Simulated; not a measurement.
# SrHfO3, PBE: a self-consistent calculation at fixed positions

Program: an electronic-structure code (development build), plane waves with its own PAW datasets. The cell is strained, with displaced atoms. It was generated, and needn't be a real material.

## Input

Lengths are in Å, energies in eV and positions fractional. Keys for the starting density, mixing and convergence are left out.

```yaml
crystal:
  lattice:
    - [4.129729, 0.040347, 0.015292]
    - [0.040347, 4.110898, -0.047708]
    - [0.015292, -0.047708, 4.101293]
  atoms:
    - { symbol: Sr, position: [0.035251, 0.996467, 0.057388] }
    - { symbol: Hf, position: [0.498223, 0.496069, 0.504082] }
    - { symbol: O, position: [0.496746, 0.487361, 0.971403] }
    - { symbol: O, position: [0.020962, 0.454503, 0.526686] }
    - { symbol: O, position: [0.459884, 0.020449, 0.523257] }
kpoints:
  mp_grid: { grid: [4, 5, 5], shift: [0.5, 0.0, 0.0] }
magnetization:
  spin_polarized: false
scf:
  occupations: { method: fermi_dirac }
  lower_state_search: "off"
hamiltonian:
  pseudopotentials: { kind: paw }
  xc: pbe
basis:
  ecutwfc: 420
```

## Result

- Free energy: -20976.1184 eV per cell, -4195.2237 eV per atom (its zero depends on the PAW datasets)
- Energy extrapolated to zero smearing: -20976.1184 eV per cell
- Valence electrons: 54
- k-points at the start of the run: 50
- Spin: not polarised

Electrons near each atom are the smooth valence density's integral over a sphere (radii in Å: Sr 1.40, Hf 1.40, O 0.95). The spheres may overlap, only waves up to 11 Å⁻¹ are summed, and the values aren't ionic charges.

| Atom | Electrons |
|---|---|
| Sr 1 | 8.01 |
| Hf 2 | 24.75 |
| O 3 | 5.79 |
| O 4 | 5.76 |
| O 5 | 5.78 |

Long-wave Fourier components of the smooth valence density, as the integral over the cell of the density times exp(-iG·r), in electrons:

| h k l | d, Å | Re | Im |
|---|---|---|---|
| 1 0 0 | 4.129 | -19.5 | -3.77 |
| 0 1 0 | 4.109 | -19.3 | -2.97 |
| 0 0 1 | 4.100 | -19.8 | 0.92 |
| 1 1 0 | 2.942 | 17.1 | -1.10 |
| 0 1 -1 | 2.937 | 16.4 | 4.91 |
| 1 0 1 | 2.921 | 16.6 | -1.81 |
| 1 0 -1 | 2.898 | 16.6 | 3.52 |
| 1 -1 0 | 2.884 | 17.5 | -1.40 |
| 0 1 1 | 2.869 | 16.8 | -0.89 |
| 1 1 -1 | 2.403 | -0.25 | 1.55 |
| 1 -1 1 | 2.384 | -1.27 | -2.08 |
| 1 1 1 | 2.378 | -0.60 | -1.00 |
| 1 -1 -1 | 2.335 | -0.79 | 0.27 |
| 2 0 0 | 2.064 | 24.0 | 0.04 |

This state isn't known to be the ground state.
